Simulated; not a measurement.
# Cu2P2Na4, PBE: a self-consistent calculation at fixed positions

Program: an electronic-structure code (development build), plane waves with its own PAW datasets. The cell matches entry 7221368 of the Crystallography Open Database, at 0.982 times its volume per atom.

## Input

Lengths are in Å, energies in eV and positions fractional. Keys for the starting density, mixing and convergence are left out.

```yaml
crystal:
  lattice:
    - [4.309224, 3.469249, 0.0]
    - [4.309224, -3.469249, 0.0]
    - [0.0, 0.0, -5.268487]
  atoms:
    - { symbol: Cu, position: [0.5, 0.5, 0.0] }
    - { symbol: Cu, position: [0.5, 0.5, 0.5] }
    - { symbol: P, position: [0.2405, 0.7595, 0.75] }
    - { symbol: P, position: [0.7595, 0.2405, 0.25] }
    - { symbol: Na, position: [0.6861, 0.9685, 0.75] }
    - { symbol: Na, position: [0.3139, 0.0315, 0.25] }
    - { symbol: Na, position: [0.9685, 0.6861, 0.25] }
    - { symbol: Na, position: [0.0315, 0.3139, 0.75] }
kpoints:
  mp_grid: { grid: [4, 4, 4], shift: [0.5, 0.5, 0.5] }
magnetization:
  spin_polarized: false
scf:
  occupations: { method: fermi_dirac }
  lower_state_search: "off"
hamiltonian:
  pseudopotentials: { kind: paw }
  xc: pbe
basis:
  ecutwfc: 420
```

## Result

- Free energy: -20710.4706 eV per cell, -2588.8088 eV per atom (its zero depends on the PAW datasets)
- Energy extrapolated to zero smearing: -20710.4704 eV per cell
- Valence electrons: 84
- k-points at the start of the run: 12
- Spin: not polarised

Electrons near each atom are the smooth valence density's integral over a sphere (radii in Å: Cu 1.40, P 1.39, Na 1.40). The spheres may overlap, only waves up to 11 Å⁻¹ are summed, and the values aren't ionic charges.

| Atom | Electrons |
|---|---|
| Cu 1 | 18.72 |
| Cu 2 | 18.72 |
| P 3 | 4.61 |
| P 4 | 4.61 |
| Na 5 | 8.33 |
| Na 6 | 8.33 |
| Na 7 | 8.33 |
| Na 8 | 8.33 |

Long-wave Fourier components of the smooth valence density, as its integral over the cell times exp(-iG·r), in electrons:

| h k l | d, Å | Re | Im |
|---|---|---|---|
| 0 1 0 | 5.405 | -24.9 | 0.00 |
| 1 0 0 | 5.405 | -24.9 | 0.00 |
| 1 1 0 | 4.309 | 22.5 | 0.00 |
| 0 1 1 | 3.773 | 4.97 | 0.00 |
| 0 1 -1 | 3.773 | -4.97 | 0.00 |
| 1 0 1 | 3.773 | -4.97 | 0.00 |
| 1 0 -1 | 3.773 | 4.97 | 0.00 |
| 1 -1 0 | 3.469 | 20.3 | 0.00 |
| 1 -1 1 | 2.897 | -25.2 | 0.00 |
| 1 -1 -1 | 2.897 | 25.2 | 0.00 |
| 0 2 0 | 2.702 | 27.9 | 0.00 |
| 2 0 0 | 2.702 | 27.9 | 0.00 |
| 1 2 0 | 2.654 | -43.0 | 0.00 |
| 2 1 0 | 2.654 | -43.0 | 0.00 |

This state isn't known to be the ground state.
